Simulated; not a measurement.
# Al6Ni4Eu2, r2SCAN +U: a self-consistent calculation at fixed positions

Program: an electronic-structure code (development build), plane waves with its own PAW datasets. The cell is a known structure type with other elements put in, then strained and with its atoms displaced. It was generated, and needn't be a real material.

## Input

Lengths are in Å, energies in eV and positions fractional. Keys for the starting density, mixing and convergence are left out.

```yaml
crystal:
  lattice:
    - [5.12166, 3.839907, 0.054591]
    - [5.128876, -3.849278, -0.022789]
    - [-0.01606, -0.050745, -5.217858]
  atoms:
    - { symbol: Al, position: [0.475902, 0.922526, 0.752026] }
    - { symbol: Al, position: [0.517475, 0.076883, 0.241077] }
    - { symbol: Al, position: [0.92, 0.478257, 0.256623] }
    - { symbol: Al, position: [0.079329, 0.518088, 0.745908] }
    - { symbol: Ni, position: [0.195856, 0.199463, 0.002935], spin: 2.0 }
    - { symbol: Ni, position: [0.794983, 0.802406, 0.505034], spin: 2.0 }
    - { symbol: Ni, position: [0.794108, 0.799718, 0.999929], spin: 2.0 }
    - { symbol: Ni, position: [0.200744, 0.196848, 0.486807], spin: 2.0 }
    - { symbol: Al, position: [0.065574, 0.938651, 0.751013] }
    - { symbol: Al, position: [0.940683, 0.054219, 0.255328] }
    - { symbol: Eu, position: [0.648157, 0.340749, 0.746679], spin: 7.0 }
    - { symbol: Eu, position: [0.352071, 0.657222, 0.249531], spin: 7.0 }
kpoints:
  mp_grid: { grid: [3, 3, 4], shift: [0.0, 0.5, 0.0] }
magnetization:
  spin_polarized: true
scf:
  occupations: { method: fermi_dirac }
  lower_state_search: "off"
hamiltonian:
  pseudopotentials: { kind: paw }
  xc: r2scan
  hubbard:
    projectors: all-electron-ortho-atomic
    sites: [{ species: Eu, l: f, u_eff: 2.13 }]
basis:
  ecutwfc: 500
```

## Result

- Free energy: -44190.5848 eV per cell, -3682.5487 eV per atom (its zero depends on the PAW datasets)
- Energy extrapolated to zero smearing: -44190.4812 eV per cell
- Valence electrons: 124
- k-points at the start of the run: 19
- Spin: collinear
- Total spin moment of the cell: about 14.5 μB

Electrons near each atom are the smooth valence density's integral over a sphere (radii in Å: Al 1.40, Ni 1.38, Eu 1.40). The spheres may overlap, only waves up to 11 Å⁻¹ are summed, and the values aren't ionic charges. The spin moments are the program's own, from other spheres that don't overlap.

| Atom | Electrons | Spin moment, μB |
|---|---|---|
| Al 1 | 2.37 | 0.00 |
| Al 2 | 2.37 | 0.00 |
| Al 3 | 2.31 | 0.00 |
| Al 4 | 2.30 | 0.00 |
| Ni 5 | 17.96 | 0.01 |
| Ni 6 | 17.94 | 0.01 |
| Ni 7 | 17.92 | 0.01 |
| Ni 8 | 17.97 | 0.01 |
| Al 9 | 2.37 | -0.01 |
| Al 10 | 2.39 | -0.01 |
| Eu 11 | 14.84 | 6.90 |
| Eu 12 | 14.85 | 6.89 |

Long-wave Fourier components of the smooth valence density, as its integral over the cell times exp(-iG·r), in electrons:

| h k l | d, Å | Re | Im |
|---|---|---|---|
| 0 1 0 | 6.156 | 9.02 | 0.00 |
| 1 0 0 | 6.145 | 6.07 | 0.31 |
| 0 0 1 | 5.217 | -0.23 | -1.13 |
| 1 1 0 | 5.125 | -27.9 | -1.26 |
| 1 0 -1 | 4.016 | 19.1 | 0.22 |
| 0 1 1 | 4.004 | 15.7 | -0.04 |
| 0 1 -1 | 3.957 | -16.0 | 0.43 |
| 1 0 1 | 3.939 | -18.4 | -0.46 |
| 1 -1 0 | 3.844 | 49.7 | 1.19 |
| 1 1 -1 | 3.667 | 2.26 | -1.27 |
| 1 1 1 | 3.645 | -2.93 | 0.36 |
| 1 2 0 | 3.125 | -53.5 | -1.31 |
| 1 -1 -1 | 3.124 | -18.7 | 1.85 |
| 2 1 0 | 3.120 | -55.9 | -2.18 |

This state isn't known to be the ground state.
